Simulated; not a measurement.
# Na2O2Cu, a composed functional: a self-consistent calculation at fixed positions

Program: an electronic-structure code (development build), plane waves with its own PAW datasets. The cell is a known structure type with other elements put in, at an estimated volume. It was generated, and needn't be a real material.

## Input

Lengths are in Å, energies in eV and positions fractional. Keys for the starting density, mixing and convergence are left out.

```yaml
crystal:
  lattice:
    - [0.0, 3.282856, 0.0]
    - [3.282856, 0.0, 0.0]
    - [1.641428, 1.641428, -6.392929]
  atoms:
    - { symbol: Na, position: [0.325, 0.325, 0.35] }
    - { symbol: Na, position: [0.675, 0.675, 0.65] }
    - { symbol: O, position: [0.147, 0.147, 0.706] }
    - { symbol: O, position: [0.853, 0.853, 0.294] }
    - { symbol: Cu, position: [0.0, 0.0, 0.0] }
kpoints:
  mp_grid: { grid: [6, 6, 3], shift: [0.5, 0.5, 0.0] }
magnetization:
  spin_polarized: false
scf:
  occupations: { method: fermi_dirac }
  lower_state_search: "off"
hamiltonian:
  pseudopotentials: { kind: paw }
  xc: { exchange: { rpw86: 0.47, rpbe: 0.53 }, correlation: pbe }
basis:
  ecutwfc: 420
```

## Result

- Free energy: -10767.6656 eV per cell, -2153.5331 eV per atom (its zero depends on the PAW datasets)
- Energy extrapolated to zero smearing: -10767.5924 eV per cell
- Valence electrons: 49
- k-points at the start of the run: 33
- Spin: not polarised

Electrons near each atom are the smooth valence density's integral over a sphere (radii in Å: Na 1.40, O 0.95, Cu 1.40). The spheres may overlap, only waves up to 11 Å⁻¹ are summed, and the values aren't ionic charges.

| Atom | Electrons |
|---|---|
| Na 1 | 8.49 |
| Na 2 | 8.49 |
| O 3 | 5.58 |
| O 4 | 5.58 |
| Cu 5 | 18.77 |

Long-wave Fourier components of the smooth valence density, as its integral over the cell times exp(-iG·r), in electrons:

| h k l | d, Å | Re | Im |
|---|---|---|---|
| 0 0 1 | 6.393 | 4.87 | 0.00 |
| 0 0 2 | 3.196 | 2.55 | 0.00 |
| 0 1 0 | 3.180 | 14.3 | 0.00 |
| 0 1 1 | 3.180 | 14.3 | 0.00 |
| 1 0 0 | 3.180 | 14.3 | 0.00 |
| 1 0 1 | 3.180 | 14.3 | 0.00 |
| 0 1 2 | 2.601 | 18.3 | 0.00 |
| 0 1 -1 | 2.601 | 18.3 | 0.00 |
| 1 0 2 | 2.601 | 18.3 | 0.00 |
| 1 0 -1 | 2.601 | 18.3 | 0.00 |
| 1 1 1 | 2.321 | 31.5 | 0.00 |
| 1 -1 0 | 2.321 | 31.5 | 0.00 |
| 1 1 0 | 2.182 | 3.55 | 0.00 |
| 1 1 2 | 2.182 | 3.55 | 0.00 |

This state isn't known to be the ground state.
